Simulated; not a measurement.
# CuCrO2, a composed functional: a self-consistent calculation at fixed positions

Program: an electronic-structure code (development build), plane waves with its own PAW datasets. The cell is a known structure type with other elements put in, then strained and with its atoms displaced. It was generated, and needn't be a real material.

## Input

Lengths are in Å, energies in eV and positions fractional. Keys for the starting density, mixing and convergence are left out.

```yaml
crystal:
  lattice:
    - [0.673104, -2.779703, -0.002569]
    - [0.680008, -1.30593, -2.39903]
    - [5.432821, 2.837089, 0.020223]
  atoms:
    - { symbol: Cu, position: [0.023116, 0.95551, 0.979979], spin: 1.0 }
    - { symbol: Cr, position: [0.015819, 0.514796, 0.509044], spin: 3.0 }
    - { symbol: O, position: [0.215987, 0.87474, 0.349572] }
    - { symbol: O, position: [0.680764, 0.212523, 0.672913] }
kpoints:
  mp_grid: { grid: [5, 5, 2], shift: [0, 0, 0] }
magnetization:
  spin_polarized: true
scf:
  occupations: { method: methfessel_paxton, width: 0.0136 }
hamiltonian:
  pseudopotentials: { kind: paw }
  xc: { exchange: pbe, correlation: pbe, exx: { coeff: 0.21 } }
basis:
  ecutwfc: 420
```

## Result

The hybrid ran on the mesh above. Its free energy and density were then corrected to a 7×7×3 mesh, by adding the change that a PBE run showed between the two meshes.

- Free energy: -11135.8275 eV per cell, -2783.9569 eV per atom (its zero depends on the PAW datasets)
- Valence electrons: 45
- k-points at the start of the run: 26
- Spin: collinear
- Total spin moment of the cell: about 3.0 μB

Electrons near each atom are the smooth valence density's integral over a sphere (radii in Å: Cu 1.40, Cr 1.40, O 0.95). The spheres may overlap, only waves up to 11 Å⁻¹ are summed, and the values aren't ionic charges. The spin moments are the program's own, from other spheres that don't overlap.

| Atom | Electrons | Spin moment, μB |
|---|---|---|
| Cu 1 | 18.59 | 0.03 |
| Cr 2 | 15.43 | 2.07 |
| O 3 | 5.87 | 0.02 |
| O 4 | 5.97 | 0.04 |

Long-wave Fourier components of the smooth valence density, as its integral over the cell times exp(-iG·r), in electrons:

| h k l | d, Å | Re | Im |
|---|---|---|---|
| 0 0 1 | 5.887 | -0.80 | 3.29 |
| 0 0 2 | 2.943 | 19.2 | 3.15 |
| 1 0 -1 | 2.442 | 11.0 | -0.46 |
| 1 1 0 | 2.439 | 11.3 | 3.61 |
| 0 1 0 | 2.399 | 8.12 | 3.28 |
| 1 1 -1 | 2.376 | 21.1 | -0.89 |
| 1 0 0 | 2.365 | 19.7 | -2.85 |
| 0 1 1 | 2.341 | 22.8 | 2.65 |
| 1 0 -2 | 2.160 | 13.3 | -7.17 |
| 1 1 1 | 2.148 | 12.4 | 1.47 |
| 0 1 -1 | 2.118 | 12.5 | 2.90 |
| 1 1 -2 | 2.024 | -0.59 | -1.89 |
| 1 0 1 | 2.010 | 0.29 | -0.41 |
| 0 1 2 | 2.005 | -2.26 | 9.68 |

This state isn't known to be the ground state.
